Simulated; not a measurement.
# AgTe, a composed functional: a self-consistent calculation at fixed positions

Program: an electronic-structure code (development build), plane waves with its own PAW datasets. The cell is a known structure type with other elements put in, then strained and with its atoms displaced. It was generated, and needn't be a real material.

## Input

Lengths are in Å, energies in eV and positions fractional. Keys for the starting density, mixing and convergence are left out.

```yaml
crystal:
  lattice:
    - [0.036153, 2.913069, 2.90535]
    - [2.93645, 0.000101, 2.941403]
    - [2.910463, 2.923134, 0.026088]
  atoms:
    - { symbol: Ag, position: [0.017733, 0.006362, 0.959522] }
    - { symbol: Te, position: [0.558528, 0.485048, 0.45347] }
kpoints:
  mp_grid: { grid: [5, 5, 5], shift: [0.5, 0.5, 0.5] }
magnetization:
  spin_polarized: false
scf:
  occupations: { method: cold, width: 0.1587 }
  lower_state_search: "off"
hamiltonian:
  pseudopotentials: { kind: paw }
  xc: { exchange: r2scan, correlation: pbesol }
basis:
  ecutwfc: 500
```

## Result

- Free energy: -14616.8299 eV per cell, -7308.4150 eV per atom (its zero depends on the PAW datasets)
- Energy extrapolated to zero smearing: -14616.8305 eV per cell
- Valence electrons: 35
- k-points at the start of the run: 63
- Spin: not polarised

Electrons near each atom are the smooth valence density's integral over a sphere (radii in Å: Ag 1.40, Te 1.40). The spheres may overlap, only waves up to 11 Å⁻¹ are summed, and the values aren't ionic charges.

| Atom | Electrons |
|---|---|
| Ag 1 | 18.02 |
| Te 2 | 14.10 |

Long-wave Fourier components of the smooth valence density, as the integral over the cell of the density times exp(-iG·r), in electrons:

| h k l | d, Å | Re | Im |
|---|---|---|---|
| 1 1 1 | 3.386 | 3.22 | 1.21 |
| 0 1 0 | 3.385 | 3.38 | -1.52 |
| 0 0 1 | 3.345 | 3.34 | 0.46 |
| 1 0 0 | 3.330 | 3.93 | 2.17 |
| 1 0 1 | 2.918 | 21.3 | 1.09 |
| 1 1 0 | 2.910 | 21.0 | -4.31 |
| 0 1 1 | 2.905 | 20.5 | 6.03 |
| 1 2 1 | 2.078 | 15.1 | 1.26 |
| 0 1 -1 | 2.064 | 14.5 | -3.77 |
| 1 1 2 | 2.062 | 14.1 | 4.97 |
| 2 1 1 | 2.057 | 14.5 | -2.19 |
| 1 -1 0 | 2.055 | 14.2 | -3.36 |
| 1 0 -1 | 2.034 | 12.8 | -6.80 |
| 1 2 0 | 1.766 | 1.92 | -0.45 |

This state isn't known to be the ground state.
